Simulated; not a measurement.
# Ba2Ru2Tl2, BLYP +U with spin-orbit coupling: a self-consistent calculation at fixed positions

Program: an electronic-structure code (development build), plane waves with its own PAW datasets. The cell is a known structure type with other elements put in, at an estimated volume. It was generated, and needn't be a real material.

## Input

Lengths are in Å, energies in eV and positions fractional. Keys for the starting density, mixing and convergence are left out.

```yaml
crystal:
  lattice:
    - [4.786568, 0.0, 0.0]
    - [-2.393284, 4.145292, 0.0]
    - [0.0, 0.0, 8.837568]
  atoms:
    - { symbol: Ba, position: [0.0, 0.0, 0.0] }
    - { symbol: Ba, position: [0.0, 0.0, 0.5] }
    - { symbol: Ru, position: [0.3333, 0.6667, 0.25], spin: 2, spin_axis: [0.0, 0.0, 1.0] }
    - { symbol: Ru, position: [0.6666, 0.3333, 0.75], spin: -2, spin_axis: [0.0, 0.0, 1.0] }
    - { symbol: Tl, position: [0.3333, 0.6667, 0.75] }
    - { symbol: Tl, position: [0.6666, 0.3333, 0.25] }
kpoints:
  mp_grid: { grid: [4, 4, 2], shift: [0.0, 0.0, 0.0] }
magnetization:
  noncollinear: true
  spin_orbit: true
scf:
  occupations: { method: cold, width: 0.1529 }
hamiltonian:
  pseudopotentials: { kind: paw_fr }
  xc: blyp
  hubbard:
    projectors: all-electron-ortho-atomic
    sites: [{ species: Ru, l: d, u: 4.78, j: 0.5 }]
basis:
  ecutwfc: 420
```

## Result

- Free energy: -46745.6885 eV per cell, -7790.9481 eV per atom (its zero depends on the PAW datasets)
- Energy extrapolated to zero smearing: -46745.6889 eV per cell
- Valence electrons: 78
- k-points at the start of the run: 20
- Spin: spinor wavefunctions
- Total spin moment of the cell: about (0.0, 0.0, 0.0) μB

Electrons near each atom are the smooth valence density's integral over a sphere (radii in Å: Ba 1.40, Ru 1.40, Tl 1.40). The spheres may overlap, only waves up to 11 Å⁻¹ are summed, and the values aren't ionic charges. The spin moments are the program's own, under a smooth weight round each atom that overlaps its neighbours', so an atom can show some of a neighbour's spin and they needn't add up to the total.

| Atom | Electrons | Spin moment (x, y, z), μB |
|---|---|---|
| Ba 1 | 7.40 | 0.04, 0.00, 0.00 |
| Ba 2 | 7.40 | -0.04, 0.00, 0.00 |
| Ru 3 | 15.00 | 0.00, 0.00, 1.25 |
| Ru 4 | 15.00 | 0.00, 0.00, -1.25 |
| Tl 5 | 11.50 | 0.00, 0.00, 0.00 |
| Tl 6 | 11.50 | 0.00, 0.00, 0.00 |

Eigenvalues of the Hubbard occupation matrices (spin and orbital together):

- Ru 3 4d: 0.04 0.13 0.88 0.91 0.93 0.93 0.95 0.95 0.95 0.96
- Ru 4 4d: 0.04 0.13 0.88 0.91 0.93 0.93 0.95 0.95 0.95 0.96

Long-wave Fourier components of the smooth valence density, as its integral over the cell times exp(-iG·r), in electrons:

| h k l | d, Å | Re | Im |
|---|---|---|---|
| 0 0 2 | 4.419 | -32.9 | 0.00 |
| 0 1 0 | 4.145 | -10.5 | 0.00 |
| 1 0 0 | 4.145 | -10.5 | 0.03 |
| 1 -1 0 | 4.145 | -10.5 | 0.03 |
| 0 1 1 | 3.753 | 5.27 | 0.00 |
| 0 1 -1 | 3.753 | -5.27 | 0.00 |
| 1 0 1 | 3.753 | -5.28 | 0.04 |
| 1 0 -1 | 3.753 | 5.28 | -0.04 |
| 1 -1 1 | 3.753 | 5.28 | -0.04 |
| 1 -1 -1 | 3.753 | -5.28 | 0.04 |
| 0 1 2 | 3.023 | 23.8 | 0.00 |
| 0 1 -2 | 3.023 | 23.8 | 0.00 |
| 1 0 2 | 3.023 | 23.8 | -0.03 |
| 1 0 -2 | 3.023 | 23.8 | -0.03 |

A later search on this cell and these settings reached a lower state, so the state above isn't the ground state.
